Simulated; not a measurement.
# PbCrF3, B3LYP: a self-consistent calculation at fixed positions

Program: an electronic-structure code (development build), plane waves with its own PAW datasets. The cell is a known structure type with other elements put in, at an estimated volume. It was generated, and needn't be a real material.

## Input

Lengths are in Å, energies in eV and positions fractional. Keys for the starting density, mixing and convergence are left out.

```yaml
crystal:
  lattice:
    - [4.06165623, 0.0, 0.0]
    - [0.0, 4.06165623, 0.0]
    - [0.0, 0.0, 4.30758361]
  atoms:
    - { symbol: Pb, position: [0.0, 0.0, 0.0], spin: 0.0 }
    - { symbol: Cr, position: [0.5, 0.5, 0.5368], spin: 2.1 }
    - { symbol: F, position: [0.5, 0.5, 0.11], spin: 0.0 }
    - { symbol: F, position: [0.5, 0.0, 0.609], spin: 0.0 }
    - { symbol: F, position: [0.0, 0.5, 0.609], spin: 0.0 }
  symmetry: { detect: false, time_reversal: true }
kpoints:
  mp_grid: { grid: [3, 3, 3], shift: [0, 0, 0] }
magnetization:
  spin_polarized: true
scf:
  occupations: { method: fermi_dirac }
hamiltonian:
  pseudopotentials: { kind: paw }
  xc: b3lyp
basis:
  ecutwfc: 420
```

## Result

The hybrid ran on the mesh above. Its free energy and density were then corrected to a 5×5×4 mesh, by adding the change that a BLYP run showed between the two meshes.

- Free energy: -17738.0986 eV per cell, -3547.6197 eV per atom (its zero depends on the PAW datasets)
- Valence electrons: 49
- k-points at the start of the run: 14
- Spin: collinear
- Total spin moment of the cell: about 4.0 μB

Electrons near each atom are the smooth valence density's integral over a sphere (radii in Å: Pb 1.40, Cr 1.40, F 0.96). The spheres may overlap, only waves up to 11 Å⁻¹ are summed, and the values aren't ionic charges. The spin moments are the program's own, from other spheres that don't overlap.

| Atom | Electrons | Spin moment, μB |
|---|---|---|
| Pb 1 | 11.81 | -0.07 |
| Cr 2 | 13.66 | 2.96 |
| F 3 | 6.78 | 0.06 |
| F 4 | 6.77 | 0.02 |
| F 5 | 6.77 | 0.05 |

Long-wave Fourier components of the smooth valence density, as its integral over the cell times exp(-iG·r), in electrons:

| h k l | d, Å | Re | Im |
|---|---|---|---|
| 0 0 1 | 4.308 | -5.87 | 6.44 |
| 0 1 0 | 4.062 | -7.62 | 0.00 |
| 1 0 0 | 4.062 | -7.56 | 0.00 |
| 0 1 1 | 2.955 | 12.2 | 1.32 |
| 0 1 -1 | 2.955 | 12.2 | -1.32 |
| 1 0 1 | 2.955 | 12.1 | 1.35 |
| 1 0 -1 | 2.955 | 12.1 | -1.35 |
| 1 1 0 | 2.872 | 11.0 | 0.00 |
| 1 -1 0 | 2.872 | 10.9 | 0.00 |
| 1 1 1 | 2.390 | 8.91 | -7.21 |
| 1 1 -1 | 2.390 | 8.91 | 7.21 |
| 1 -1 1 | 2.390 | 8.91 | -7.21 |
| 1 -1 -1 | 2.390 | 8.91 | 7.21 |
| 0 0 2 | 2.154 | 13.9 | -16.0 |

This state isn't known to be the ground state. A hybrid can settle in a wrong state on a partly filled d or f shell, so these values are doubtful.
